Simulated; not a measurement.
# Au4Ga2P4, a composed functional: a self-consistent calculation at fixed positions

Program: an electronic-structure code (development build), plane waves with its own PAW datasets. The cell is a known structure type with other elements put in, then strained and with its atoms displaced. It was generated, and needn't be a real material.

## Input

Lengths are in Å, energies in eV and positions fractional. Keys for the starting density, mixing and convergence are left out.

```yaml
crystal:
  lattice:
    - [2.991429, 0.000118, -0.000746]
    - [1.495508, -5.26159, 0.009565]
    - [0.002585, 0.019608, -10.371717]
  atoms:
    - { symbol: Au, position: [0.201976, 0.643249, 0.756706] }
    - { symbol: Au, position: [0.85046, 0.466407, 0.252246] }
    - { symbol: Au, position: [0.065797, 0.011998, 0.017881] }
    - { symbol: Au, position: [0.05133, 0.028294, 0.482658] }
    - { symbol: Ga, position: [0.526589, 0.979656, 0.747707] }
    - { symbol: Ga, position: [0.51225, 0.972206, 0.234407] }
    - { symbol: P, position: [0.252374, 0.619604, 0.974513] }
    - { symbol: P, position: [0.780631, 0.378823, 0.428298] }
    - { symbol: P, position: [0.841268, 0.383095, 0.0339] }
    - { symbol: P, position: [0.266747, 0.58818, 0.549807] }
kpoints:
  mp_grid: { grid: [6, 4, 2], shift: [0.0, 0.0, 0.5] }
magnetization:
  spin_polarized: false
scf:
  occupations: { method: fermi_dirac }
  lower_state_search: "off"
hamiltonian:
  pseudopotentials: { kind: paw }
  xc: { exchange: pbe, correlation: pbe }
basis:
  ecutwfc: 420
```

## Result

- Free energy: -63177.8733 eV per cell, -6317.7873 eV per atom (its zero depends on the PAW datasets)
- Energy extrapolated to zero smearing: -63177.8177 eV per cell
- Valence electrons: 122
- k-points at the start of the run: 24
- Spin: not polarised

Electrons near each atom are the smooth valence density's integral over a sphere (radii in Å: Au 1.40, Ga 1.40, P 1.39). The spheres may overlap, only waves up to 11 Å⁻¹ are summed, and the values aren't ionic charges.

| Atom | Electrons |
|---|---|
| Au 1 | 18.45 |
| Au 2 | 18.54 |
| Au 3 | 18.68 |
| Au 4 | 18.38 |
| Ga 5 | 12.25 |
| Ga 6 | 11.97 |
| P 7 | 5.95 |
| P 8 | 7.15 |
| P 9 | 6.40 |
| P 10 | 5.31 |

Long-wave Fourier components of the smooth valence density, as its integral over the cell times exp(-iG·r), in electrons:

| h k l | d, Å | Re | Im |
|---|---|---|---|
| 0 0 1 | 10.372 | 2.03 | -4.79 |
| 0 1 0 | 5.262 | 17.5 | 7.99 |
| 0 0 2 | 5.186 | -11.3 | -0.44 |
| 0 1 -1 | 4.699 | 18.4 | 0.18 |
| 0 1 1 | 4.685 | -16.5 | 5.26 |
| 0 1 -2 | 3.700 | 21.4 | -10.6 |
| 0 1 2 | 3.687 | 22.8 | -17.5 |
| 0 0 3 | 3.457 | -1.51 | -9.58 |
| 0 1 -3 | 2.894 | -9.67 | 11.0 |
| 0 1 3 | 2.884 | 4.33 | -12.3 |
| 1 0 0 | 2.877 | 14.5 | -7.78 |
| 1 1 0 | 2.877 | 7.21 | -12.7 |
| 1 0 1 | 2.774 | 18.6 | -7.31 |
| 1 1 -1 | 2.773 | 21.9 | -8.19 |

This state isn't known to be the ground state.
